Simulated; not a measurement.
# P4Fe3IrY2, PBE: a self-consistent calculation at fixed positions

Program: an electronic-structure code (development build), plane waves with its own PAW datasets. The cell is a crystal's, with a point defect. It was generated, and needn't be a real material.

## Input

Lengths are in Å, energies in eV and positions fractional. Keys for the starting density, mixing and convergence are left out.

```yaml
crystal:
  lattice:
    - [-0.016784, 7.865095, -0.001234]
    - [3.951584, -0.008392, 0.009693]
    - [1.959043, 1.962877, -5.103373]
  atoms:
    - { symbol: P, position: [0.216194, 0.434015, 0.1808], spin: 0.0 }
    - { symbol: P, position: [0.682011, 0.351346, 0.259251], spin: 0.0 }
    - { symbol: P, position: [0.330087, 0.600355, 0.746825], spin: 0.0 }
    - { symbol: P, position: [0.804605, 0.636256, 0.681192], spin: 0.0 }
    - { symbol: Fe, position: [0.374039, 0.287503, 0.477589], spin: 4.0 }
    - { symbol: Ir, position: [0.852693, 0.261756, 0.489412], spin: 1.0 }
    - { symbol: Fe, position: [0.129186, 0.755844, 0.524854], spin: -4.0 }
    - { symbol: Fe, position: [0.628382, 0.789612, 0.503152], spin: -4.0 }
    - { symbol: "Y", position: [0.003471, 0.976492, 0.045772], spin: 0.0 }
    - { symbol: "Y", position: [0.506385, 0.066501, 0.011371], spin: 0.0 }
kpoints:
  mp_grid: { grid: [3, 5, 4], shift: [0.0, 0.5, 0.0] }
magnetization:
  spin_polarized: true
scf:
  occupations: { method: fermi_dirac }
hamiltonian:
  pseudopotentials: { kind: paw }
  xc: pbe
total_charge: 1
basis:
  ecutwfc: 420
```

## Result

- Free energy: -36117.5584 eV per cell, -3611.7558 eV per atom (its zero depends on the PAW datasets)
- Energy extrapolated to zero smearing: -36117.4349 eV per cell
- Valence electrons: 106
- k-points at the start of the run: 31
- Spin: collinear
- Total spin moment of the cell: about -3.0 μB

Electrons near each atom are the smooth valence density's integral over a sphere (radii in Å: P 1.39, Fe 1.40, Ir 1.40, Y 1.40). The spheres may overlap, only waves up to 11 Å⁻¹ are summed, and the values aren't ionic charges. The spin moments are the program's own, from other spheres that don't overlap.

| Atom | Electrons | Spin moment, μB |
|---|---|---|
| P 1 | 4.79 | -0.01 |
| P 2 | 5.28 | 0.01 |
| P 3 | 4.98 | 0.02 |
| P 4 | 5.77 | 0.01 |
| Fe 5 | 15.88 | -1.39 |
| Ir 6 | 16.58 | 0.01 |
| Fe 7 | 15.57 | -2.09 |
| Fe 8 | 16.57 | 0.44 |
| Y 9 | 8.82 | 0.01 |
| Y 10 | 8.88 | 0.01 |

Long-wave Fourier components of the smooth valence density, as its integral over the cell times exp(-iG·r), in electrons:

| h k l | d, Å | Re | Im |
|---|---|---|---|
| 1 0 0 | 7.339 | -2.86 | 1.77 |
| 1 0 1 | 5.149 | 2.08 | -3.60 |
| 0 0 1 | 5.108 | -40.3 | -3.35 |
| 0 1 0 | 3.692 | 4.49 | -0.51 |
| 0 1 1 | 3.679 | 1.21 | -5.34 |
| 2 0 1 | 3.670 | 15.4 | -2.09 |
| 2 0 0 | 3.670 | 0.94 | -1.41 |
| 1 0 -1 | 3.626 | 1.01 | -3.23 |
| 1 -1 0 | 3.488 | -0.53 | -1.42 |
| 1 1 1 | 3.471 | 1.41 | -0.99 |
| 1 1 0 | 3.136 | 1.38 | 9.60 |
| 1 -1 -1 | 3.133 | 0.68 | -0.77 |
| 2 -1 0 | 2.793 | -26.0 | -7.78 |
| 2 1 1 | 2.781 | -26.5 | 1.47 |

This state isn't known to be the ground state.
